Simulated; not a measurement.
# KScSe2, PBE: a self-consistent calculation at fixed positions

Program: an electronic-structure code (development build), plane waves with its own PAW datasets. The cell is a known structure type with other elements put in, then strained and with its atoms displaced. It was generated, and needn't be a real material.

## Input

Lengths are in Å, energies in eV and positions fractional. Keys for the starting density, mixing and convergence are left out.

```yaml
crystal:
  lattice:
    - [1.987579, 3.442773, 0.000623]
    - [-1.988737, 3.443442, -0.000279]
    - [0.001975, -2.295053, 7.002628]
  atoms:
    - { symbol: K, position: [0.997929, 0.977819, 0.004014] }
    - { symbol: Sc, position: [0.464013, 0.537529, 0.49031] }
    - { symbol: Se, position: [0.246922, 0.247451, 0.73616] }
    - { symbol: Se, position: [0.782188, 0.74528, 0.287596] }
kpoints:
  mp_grid: { grid: [5, 5, 3], shift: [0.5, 0.5, 0.0] }
magnetization:
  spin_polarized: false
scf:
  occupations: { method: fermi_dirac }
  lower_state_search: "off"
hamiltonian:
  pseudopotentials: { kind: paw }
  xc: pbe
basis:
  ecutwfc: 420
```

## Result

- Free energy: -14617.6570 eV per cell, -3654.4142 eV per atom (its zero depends on the PAW datasets)
- Energy extrapolated to zero smearing: -14617.6569 eV per cell
- Valence electrons: 52
- k-points at the start of the run: 38
- Spin: not polarised

Electrons near each atom are the smooth valence density's integral over a sphere (radii in Å: K 1.40, Sc 1.40, Se 1.40). The spheres may overlap, only waves up to 11 Å⁻¹ are summed, and the values aren't ionic charges.

| Atom | Electrons |
|---|---|
| K 1 | 7.98 |
| Sc 2 | 9.43 |
| Se 3 | 15.09 |
| Se 4 | 15.18 |

Long-wave Fourier components of the smooth valence density, as its integral over the cell times exp(-iG·r), in electrons:

| h k l | d, Å | Re | Im |
|---|---|---|---|
| 0 0 1 | 7.003 | -6.51 | -0.37 |
| 0 0 2 | 3.501 | -9.82 | 3.94 |
| 0 1 0 | 3.398 | -1.28 | 2.41 |
| 1 0 0 | 3.398 | 1.54 | -1.71 |
| 1 1 -1 | 3.398 | 0.04 | 1.48 |
| 0 1 -1 | 3.273 | -10.9 | -3.31 |
| 1 1 0 | 3.272 | -10.8 | 2.34 |
| 1 0 -1 | 3.271 | -11.0 | 1.73 |
| 1 0 1 | 2.880 | 30.9 | -1.76 |
| 0 1 1 | 2.880 | 31.8 | -1.60 |
| 1 1 -2 | 2.879 | 31.5 | 1.87 |
| 0 1 -2 | 2.664 | 5.56 | 3.97 |
| 1 1 1 | 2.663 | 4.07 | -0.47 |
| 1 0 -2 | 2.663 | 3.12 | -0.09 |

This state isn't known to be the ground state.
